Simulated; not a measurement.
# Tl2NaBa2Cl2O5, PBEsol: a self-consistent calculation at fixed positions

Program: an electronic-structure code (development build), plane waves with its own PAW datasets. The cell is a crystal's, with a point defect. It was generated, and needn't be a real material.

## Input

Lengths are in Å, energies in eV and positions fractional. Keys for the starting density, mixing and convergence are left out.

```yaml
crystal:
  lattice:
    - [-0.002804, 4.372327, 0.071436]
    - [4.313586, -0.002804, -0.029773]
    - [2.242203, 1.976469, -12.475869]
  atoms:
    - { symbol: Tl, position: [0.587135, 0.574645, 0.836157] }
    - { symbol: Tl, position: [0.407935, 0.421652, 0.164806] }
    - { symbol: Na, position: [0.004032, 0.995202, 0.996929] }
    - { symbol: Ba, position: [0.170356, 0.150743, 0.673946] }
    - { symbol: Ba, position: [0.839018, 0.841896, 0.329259] }
    - { symbol: Cl, position: [0.711522, 0.718419, 0.583636] }
    - { symbol: Cl, position: [0.304317, 0.281665, 0.414946] }
    - { symbol: O, position: [0.511017, 0.513077, 0.997735] }
    - { symbol: O, position: [0.580174, 0.097858, 0.816077] }
    - { symbol: O, position: [0.081766, 0.579138, 0.823499] }
    - { symbol: O, position: [0.403879, 0.898461, 0.179653] }
    - { symbol: O, position: [0.916188, 0.404385, 0.181531] }
kpoints:
  mp_grid: { grid: [4, 4, 2], shift: [0.5, 0.5, 0.5] }
magnetization:
  spin_polarized: false
scf:
  occupations: { method: fermi_dirac, width: 0.0166 }
  lower_state_search: "off"
hamiltonian:
  pseudopotentials: { kind: paw }
  xc: pbesol
basis:
  ecutwfc: 420
```

## Result

- Free energy: -40722.6560 eV per cell, -3393.5547 eV per atom (its zero depends on the PAW datasets)
- Energy extrapolated to zero smearing: -40722.6540 eV per cell
- Valence electrons: 99
- k-points at the start of the run: 16
- Spin: not polarised

Electrons near each atom are the smooth valence density's integral over a sphere (radii in Å: Tl 1.40, Na 1.40, Ba 1.40, Cl 1.28, O 0.95). The spheres may overlap, only waves up to 11 Å⁻¹ are summed, and the values aren't ionic charges.

| Atom | Electrons |
|---|---|
| Tl 1 | 11.52 |
| Tl 2 | 11.47 |
| Na 3 | 8.09 |
| Ba 4 | 7.36 |
| Ba 5 | 7.35 |
| Cl 6 | 6.21 |
| Cl 7 | 6.21 |
| O 8 | 5.61 |
| O 9 | 5.55 |
| O 10 | 5.53 |
| O 11 | 5.54 |
| O 12 | 5.53 |

Long-wave Fourier components of the smooth valence density, as its integral over the cell times exp(-iG·r), in electrons:

| h k l | d, Å | Re | Im |
|---|---|---|---|
| 0 0 1 | 12.491 | 17.2 | 0.24 |
| 0 0 2 | 6.245 | -13.6 | 0.78 |
| 1 0 0 | 4.329 | -10.3 | -0.46 |
| 1 0 1 | 4.281 | -10.7 | -0.73 |
| 0 1 1 | 4.260 | -11.1 | 0.57 |
| 0 1 0 | 4.241 | -10.0 | 0.25 |
| 0 0 3 | 4.164 | -14.5 | 0.57 |
| 1 0 -1 | 3.924 | -0.19 | -0.03 |
| 0 1 2 | 3.852 | -0.15 | 0.80 |
| 1 0 2 | 3.818 | -2.44 | 0.68 |
| 0 1 -1 | 3.808 | -3.43 | 0.28 |
| 1 0 -2 | 3.345 | 11.1 | 0.62 |
| 0 1 3 | 3.288 | 11.0 | 0.27 |
| 0 1 -2 | 3.243 | 9.42 | 1.77 |

This state isn't known to be the ground state.
